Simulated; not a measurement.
# Rh3Ce, PBE +U with spin-orbit coupling: a self-consistent calculation at fixed positions

Program: an electronic-structure code (development build), plane waves with its own PAW datasets. The cell is strained, with displaced atoms. It was generated, and needn't be a real material.

## Input

Lengths are in Å, energies in eV and positions fractional. Keys for the starting density, mixing and convergence are left out.

```yaml
crystal:
  lattice:
    - [3.983097, 0.009957, 0.001104]
    - [0.009957, 3.991716, 0.00752]
    - [0.001104, 0.00752, 3.992895]
  atoms:
    - { symbol: Rh, position: [0.028491, 0.52808, 0.494152], spin: 1, spin_axis: [0.00028, 0.00188, 1.0] }
    - { symbol: Rh, position: [0.494721, 0.004974, 0.507007], spin: 1, spin_axis: [0.00028, 0.00188, 1.0] }
    - { symbol: Rh, position: [0.463246, 0.474857, 0.007242], spin: 1, spin_axis: [0.00028, 0.00188, 1.0] }
    - { symbol: Ce, position: [0.022631, 0.989408, 0.975423], spin: 1, spin_axis: [0.00028, 0.00188, 1.0] }
kpoints:
  mp_grid: { grid: [5, 5, 5], shift: [0.0, 0.5, 0.5] }
magnetization:
  noncollinear: true
  spin_orbit: true
scf:
  occupations: { method: fermi_dirac }
hamiltonian:
  pseudopotentials: { kind: paw_fr }
  xc: pbe
  hubbard:
    sites: [{ species: Ce, l: f, u_eff: 4.32 }]
    projectors: all-electron-ortho-atomic
basis:
  ecutwfc: 420
```

## Result

- Free energy: -25795.5362 eV per cell, -6448.8840 eV per atom (its zero depends on the PAW datasets)
- Energy extrapolated to zero smearing: -25795.4777 eV per cell
- Valence electrons: 63
- k-points at the start of the run: 125
- Spin: spinor wavefunctions, with every site's spin moment under 0.01 μB

Electrons near each atom are the smooth valence density's integral over a sphere (radii in Å: Rh 1.40, Ce 1.40). The spheres may overlap, only waves up to 11 Å⁻¹ are summed, and the values aren't ionic charges.

| Atom | Electrons |
|---|---|
| Rh 1 | 16.48 |
| Rh 2 | 16.46 |
| Rh 3 | 16.49 |
| Ce 4 | 9.78 |

Eigenvalues of the Hubbard occupation matrices (spin and orbital together):

- Ce 4 4f: 0.03 0.03 0.04 0.04 0.04 0.04 0.04 0.04 0.08 0.08 0.09 0.09 0.09 0.09

Long-wave Fourier components of the smooth valence density, as its integral over the cell times exp(-iG·r), in electrons:

| h k l | d, Å | Re | Im |
|---|---|---|---|
| 0 0 1 | 3.993 | -6.29 | 0.56 |
| 0 1 0 | 3.992 | -5.87 | 0.29 |
| 1 0 0 | 3.983 | -6.13 | -6.69 |
| 0 1 1 | 2.828 | -6.27 | -0.91 |
| 1 1 0 | 2.826 | -6.28 | 7.08 |
| 1 0 1 | 2.821 | -5.87 | -0.52 |
| 1 0 -1 | 2.819 | -5.74 | -1.02 |
| 0 1 -1 | 2.818 | -6.20 | -4.70 |
| 1 -1 0 | 2.812 | -6.24 | -0.74 |
| 1 1 1 | 2.310 | 25.9 | 0.04 |
| 1 1 -1 | 2.304 | 25.3 | 0.16 |
| 1 -1 -1 | 2.302 | 26.4 | 0.70 |
| 1 -1 1 | 2.297 | 26.6 | 0.54 |
| 0 0 2 | 1.996 | 21.1 | -0.31 |

This state isn't known to be the ground state. An open f shell has many self-consistent states, and a run often ends in a higher one.
